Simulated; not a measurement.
# Nd2Rh4, r2SCAN: a self-consistent calculation at fixed positions

Program: an electronic-structure code (development build), plane waves with its own PAW datasets. The cell is a known structure type with other elements put in, then strained and with its atoms displaced. It was generated, and needn't be a real material.

## Input

Lengths are in Å, energies in eV and positions fractional. Keys for the starting density, mixing and convergence are left out.

```yaml
crystal:
  lattice:
    - [0.062369, 3.699194, 3.707461]
    - [3.865985, -0.023426, 3.793257]
    - [3.829966, 3.748971, 0.012593]
  atoms:
    - { symbol: Nd, position: [0.991257, 0.004441, 0.996623] }
    - { symbol: Nd, position: [0.227772, 0.267873, 0.254451] }
    - { symbol: Rh, position: [0.601059, 0.615719, 0.633677] }
    - { symbol: Rh, position: [0.108388, 0.627032, 0.61753] }
    - { symbol: Rh, position: [0.61352, 0.627545, 0.135164] }
    - { symbol: Rh, position: [0.60756, 0.126661, 0.625368] }
kpoints:
  mp_grid: { grid: [4, 4, 4], shift: [0.5, 0.5, 0.5] }
magnetization:
  spin_polarized: false
scf:
  occupations: { method: fermi_dirac }
  lower_state_search: "off"
hamiltonian:
  pseudopotentials: { kind: paw }
  xc: r2scan
basis:
  ecutwfc: 500
```

## Result

- Free energy: -40350.4793 eV per cell, -6725.0799 eV per atom (its zero depends on the PAW datasets)
- Energy extrapolated to zero smearing: -40350.1489 eV per cell
- Valence electrons: 96
- k-points at the start of the run: 32
- Spin: not polarised

Electrons near each atom are the smooth valence density's integral over a sphere (radii in Å: Nd 1.40, Rh 1.40). The spheres may overlap, only waves up to 11 Å⁻¹ are summed, and the values aren't ionic charges.

| Atom | Electrons |
|---|---|
| Nd 1 | 11.66 |
| Nd 2 | 11.67 |
| Rh 3 | 16.44 |
| Rh 4 | 16.46 |
| Rh 5 | 16.44 |
| Rh 6 | 16.43 |

Long-wave Fourier components of the smooth valence density, as the integral over the cell of the density times exp(-iG·r), in electrons:

| h k l | d, Å | Re | Im |
|---|---|---|---|
| 0 1 0 | 4.403 | -11.2 | 9.16 |
| 1 1 1 | 4.366 | -9.03 | -10.0 |
| 0 0 1 | 4.348 | -10.5 | 9.43 |
| 1 0 0 | 4.271 | -10.5 | 8.02 |
| 0 1 1 | 3.816 | 1.74 | 1.11 |
| 1 1 0 | 3.743 | 0.91 | 0.17 |
| 1 0 1 | 3.735 | 0.57 | -0.31 |
| 1 2 1 | 2.708 | 11.3 | -2.46 |
| 1 1 2 | 2.679 | 10.8 | 2.66 |
| 0 1 -1 | 2.670 | 10.8 | -0.62 |
| 1 -1 0 | 2.659 | 10.7 | 1.27 |
| 1 0 -1 | 2.638 | 10.5 | 2.25 |
| 2 1 1 | 2.618 | 11.0 | -1.30 |
| 1 2 2 | 2.309 | 15.1 | -15.7 |

This state isn't known to be the ground state. Spin polarisation was switched off, and a magnetic state may lie much lower.
